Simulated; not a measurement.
# As8S16Na8, r2SCAN: a self-consistent calculation at fixed positions

Program: an electronic-structure code (development build), plane waves with its own PAW datasets. The cell is a slab in vacuum. It was generated, and needn't be a real material.

## Input

Lengths are in Å, energies in eV and positions fractional. Keys for the starting density, mixing and convergence are left out.

```yaml
crystal:
  lattice:
    - [11.377002, 0.0, 0.0]
    - [0.081989, -5.813474, 0.0]
    - [0.0, 0.0, 19.545677]
  atoms:
    - { symbol: As, position: [0.135557, 0.504112, 0.080644] }
    - { symbol: As, position: [0.136969, 0.431529, 0.361515] }
    - { symbol: As, position: [0.641791, 0.550602, 0.070398] }
    - { symbol: As, position: [0.650766, 0.475528, 0.366958] }
    - { symbol: As, position: [0.858271, 0.490191, 0.204622] }
    - { symbol: As, position: [0.857904, 0.450558, 0.498165] }
    - { symbol: As, position: [0.358524, 0.407113, 0.222609] }
    - { symbol: As, position: [0.348759, 0.379824, 0.516782] }
    - { symbol: S, position: [0.171594, 0.466254, 0.253443] }
    - { symbol: S, position: [0.158201, 0.395742, 0.545956] }
    - { symbol: S, position: [0.677543, 0.450007, 0.180286] }
    - { symbol: S, position: [0.673829, 0.428288, 0.482471] }
    - { symbol: S, position: [0.841688, 0.457104, 0.043913] }
    - { symbol: S, position: [0.843583, 0.43251, 0.318517] }
    - { symbol: S, position: [0.347279, 0.499869, 0.114345] }
    - { symbol: S, position: [0.350411, 0.449854, 0.387593] }
    - { symbol: Na, position: [0.11921, 0.945001, 0.226072] }
    - { symbol: Na, position: [0.136815, 0.96563, 0.509228] }
    - { symbol: Na, position: [0.632027, 0.966489, 0.215405] }
    - { symbol: Na, position: [0.618245, 0.889219, 0.500364] }
    - { symbol: Na, position: [0.877533, 0.972704, 0.061507] }
    - { symbol: Na, position: [0.862109, 0.905838, 0.361087] }
    - { symbol: Na, position: [0.385355, 0.003586, 0.087884] }
    - { symbol: Na, position: [0.365579, 0.959796, 0.372318] }
    - { symbol: S, position: [0.388039, 0.096634, 0.221842] }
    - { symbol: S, position: [0.353016, 0.979885, 0.52041] }
    - { symbol: S, position: [0.899651, 0.912879, 0.215797] }
    - { symbol: S, position: [0.878585, 0.874641, 0.497848] }
    - { symbol: S, position: [0.638401, 0.900496, 0.06376] }
    - { symbol: S, position: [0.609809, 0.811624, 0.354905] }
    - { symbol: S, position: [0.108287, 0.049387, 0.075124] }
    - { symbol: S, position: [0.130661, 0.028645, 0.363257] }
kpoints:
  mp_grid: { grid: [2, 3, 1], shift: [0.0, 0.5, 0.0] }
magnetization:
  spin_polarized: false
scf:
  occupations: { method: fermi_dirac }
  lower_state_search: "off"
hamiltonian:
  pseudopotentials: { kind: paw }
  xc: r2scan
basis:
  ecutwfc: 500
```

## Result

- Free energy: -65330.8317 eV per cell, -2041.5885 eV per atom (its zero depends on the PAW datasets)
- Energy extrapolated to zero smearing: -65330.6497 eV per cell
- Valence electrons: 288
- k-points at the start of the run: 4
- Spin: not polarised

Electrons near each atom are the smooth valence density's integral over a sphere (radii in Å: As 1.40, S 1.32, Na 1.40). The spheres may overlap, only waves up to 11 Å⁻¹ are summed, and the values aren't ionic charges.

| Atom | Electrons |
|---|---|
| As 1 | 13.49 |
| As 2 | 14.00 |
| As 3 | 14.32 |
| As 4 | 14.32 |
| As 5 | 14.09 |
| As 6 | 13.89 |
| As 7 | 14.93 |
| As 8 | 13.92 |
| S 9 | 5.54 |
| S 10 | 5.25 |
| S 11 | 5.54 |
| S 12 | 5.51 |
| S 13 | 5.18 |
| S 14 | 5.35 |
| S 15 | 5.36 |
| S 16 | 5.21 |
| Na 17 | 8.33 |
| Na 18 | 8.35 |
| Na 19 | 8.21 |
| Na 20 | 8.20 |
| Na 21 | 8.26 |
| Na 22 | 8.26 |
| Na 23 | 8.21 |
| Na 24 | 8.27 |
| S 25 | 5.95 |
| S 26 | 5.27 |
| S 27 | 5.22 |
| S 28 | 5.15 |
| S 29 | 5.51 |
| S 30 | 5.55 |
| S 31 | 5.07 |
| S 32 | 5.30 |

Long-wave Fourier components of the smooth valence density, as the integral over the cell of the density times exp(-iG·r), in electrons:

| h k l | d, Å | Re | Im |
|---|---|---|---|
| 0 0 1 | 19.546 | -38.8 | -151 |
| 1 0 0 | 11.376 | 3.16 | 0.67 |
| 1 0 1 | 9.832 | 4.10 | 9.10 |
| 1 0 -1 | 9.832 | -1.08 | 11.5 |
| 0 0 2 | 9.773 | 34.2 | -21.6 |
| 1 0 2 | 7.413 | -3.94 | 6.13 |
| 1 0 -2 | 7.413 | 2.85 | 4.65 |
| 0 0 3 | 6.515 | -34.0 | -33.7 |
| 0 1 0 | 5.814 | -40.8 | -8.62 |
| 2 0 0 | 5.688 | -39.8 | 1.42 |
| 1 0 3 | 5.654 | 17.7 | 8.12 |
| 1 0 -3 | 5.654 | -6.13 | -0.45 |
| 0 1 1 | 5.572 | 0.46 | 34.2 |
| 0 1 -1 | 5.572 | 6.32 | -12.3 |

This state isn't known to be the ground state.
